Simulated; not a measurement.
# Cu2F3I, ωPBEh: a self-consistent calculation at fixed positions

Program: an electronic-structure code (development build), plane waves with its own PAW datasets. The cell is a crystal's, with a point defect. It was generated, and needn't be a real material.

## Input

Lengths are in Å, energies in eV and positions fractional. Keys for the starting density, mixing and convergence are left out.

```yaml
crystal:
  lattice:
    - [5.366246, -0.02827, 0.039114]
    - [-0.027962, 5.170347, -0.00934]
    - [-0.422735, -0.004409, 3.721602]
  atoms:
    - { symbol: Cu, position: [0.007311, 0.993494, 0.975738], spin: 1.0 }
    - { symbol: Cu, position: [0.508347, 0.50003, 0.52998], spin: 1.0 }
    - { symbol: F, position: [0.28723, 0.283342, 0.062351] }
    - { symbol: F, position: [0.192475, 0.796254, 0.473613] }
    - { symbol: I, position: [0.713355, 0.691758, 0.941302] }
    - { symbol: F, position: [0.811759, 0.195152, 0.559287] }
kpoints:
  mp_grid: { grid: [4, 4, 5], shift: [0, 0, 0] }
magnetization:
  spin_polarized: true
scf:
  occupations: { method: fermi_dirac, width: 0.0947 }
hamiltonian:
  pseudopotentials: { kind: paw }
  xc: wpbeh
basis:
  ecutwfc: 420
```

## Result

- Free energy: -23183.7651 eV per cell, -3863.9608 eV per atom (its zero depends on the PAW datasets)
- Energy extrapolated to zero smearing: -23183.7625 eV per cell
- Valence electrons: 76
- k-points at the start of the run: 42
- Spin: collinear
- Total spin moment of the cell: about 0.0 μB

Electrons near each atom are the smooth valence density's integral over a sphere (radii in Å: Cu 1.40, F 0.96, I 1.40). The spheres may overlap, only waves up to 11 Å⁻¹ are summed, and the values aren't ionic charges. The spin moments are the program's own, from other spheres that don't overlap.

| Atom | Electrons | Spin moment, μB |
|---|---|---|
| Cu 1 | 18.35 | 0.67 |
| Cu 2 | 18.58 | -0.54 |
| F 3 | 6.68 | 0.01 |
| F 4 | 6.65 | 0.00 |
| I 5 | 15.61 | -0.04 |
| F 6 | 6.68 | 0.03 |

Long-wave Fourier components of the smooth valence density, as its integral over the cell times exp(-iG·r), in electrons:

| h k l | d, Å | Re | Im |
|---|---|---|---|
| 1 0 0 | 5.336 | 0.07 | 7.35 |
| 0 1 0 | 5.170 | -2.29 | 7.42 |
| 1 -1 0 | 3.734 | 39.5 | -3.52 |
| 0 0 1 | 3.725 | 5.12 | 8.51 |
| 1 1 0 | 3.693 | 27.8 | -4.81 |
| 1 0 -1 | 3.218 | 30.4 | 3.98 |
| 0 1 -1 | 3.027 | 23.6 | 5.08 |
| 0 1 1 | 3.017 | 17.8 | 3.02 |
| 1 0 1 | 2.913 | 12.7 | 2.62 |
| 1 -1 -1 | 2.736 | 22.2 | -7.25 |
| 1 1 -1 | 2.728 | -24.4 | -6.86 |
| 2 0 0 | 2.668 | 7.01 | -4.27 |
| 0 2 0 | 2.585 | 7.71 | -3.23 |
| 1 -1 1 | 2.547 | 19.0 | 3.34 |

This state isn't known to be the ground state.
